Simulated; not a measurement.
# S2Ag2Cu2, a composed functional: a self-consistent calculation at fixed positions

Program: an electronic-structure code (development build), plane waves with its own PAW datasets. The cell is strained, with displaced atoms. It was generated, and needn't be a real material.

## Input

Lengths are in Å, energies in eV and positions fractional. Keys for the starting density, mixing and convergence are left out.

```yaml
crystal:
  lattice:
    - [1.972773, 3.241831, -0.000433]
    - [1.979347, -3.245838, 0.003935]
    - [-0.006893, 0.00524, -7.778079]
  atoms:
    - { symbol: S, position: [0.819043, 0.2065, 0.729694] }
    - { symbol: S, position: [0.222427, 0.807011, 0.245192] }
    - { symbol: Ag, position: [0.971216, 0.967532, 0.01382] }
    - { symbol: Ag, position: [0.029281, 0.014953, 0.50003] }
    - { symbol: Cu, position: [0.465178, 0.547293, 0.746122] }
    - { symbol: Cu, position: [0.558743, 0.486169, 0.254037] }
kpoints:
  mp_grid: { grid: [3, 3, 1], shift: [0, 0, 0] }
magnetization:
  spin_polarized: false
scf:
  occupations: { method: fermi_dirac }
hamiltonian:
  pseudopotentials: { kind: paw }
  xc: { exchange: pbe, correlation: pbe, exx: { coeff: 0.157 } }
basis:
  ecutwfc: 420
```

## Result

The hybrid ran on the mesh above. Its free energy and density were then corrected to a 5×5×3 mesh, by adding the change that a PBE run showed between the two meshes.

- Free energy: -30238.8354 eV per cell, -5039.8059 eV per atom (its zero depends on the PAW datasets)
- Valence electrons: 88
- k-points at the start of the run: 5
- Spin: not polarised

Electrons near each atom are the smooth valence density's integral over a sphere (radii in Å: S 1.32, Ag 1.40, Cu 1.40). The spheres may overlap, only waves up to 11 Å⁻¹ are summed, and the values aren't ionic charges.

| Atom | Electrons |
|---|---|
| S 1 | 5.72 |
| S 2 | 5.78 |
| Ag 3 | 18.18 |
| Ag 4 | 18.30 |
| Cu 5 | 18.91 |
| Cu 6 | 19.00 |

Long-wave Fourier components of the smooth valence density, as the integral over the cell of the density times exp(-iG·r), in electrons:

| h k l | d, Å | Re | Im |
|---|---|---|---|
| 0 0 1 | 7.778 | -1.49 | -1.57 |
| 0 0 2 | 3.889 | -10.2 | -3.68 |
| 0 1 0 | 3.378 | -1.00 | 4.57 |
| 1 0 0 | 3.372 | -0.54 | 1.91 |
| 1 -1 0 | 3.244 | 48.4 | -0.28 |
| 0 1 -1 | 3.101 | 0.56 | 4.92 |
| 0 1 1 | 3.096 | 0.23 | 3.45 |
| 1 0 -1 | 3.095 | -3.03 | 5.28 |
| 1 0 1 | 3.093 | 4.11 | 3.14 |
| 1 -1 1 | 2.995 | -17.1 | -0.69 |
| 1 -1 -1 | 2.993 | 16.2 | 1.77 |
| 0 0 3 | 2.593 | 2.20 | -2.78 |
| 0 1 -2 | 2.553 | 46.6 | 0.51 |
| 1 0 -2 | 2.549 | 45.9 | 0.30 |

This state isn't known to be the ground state.
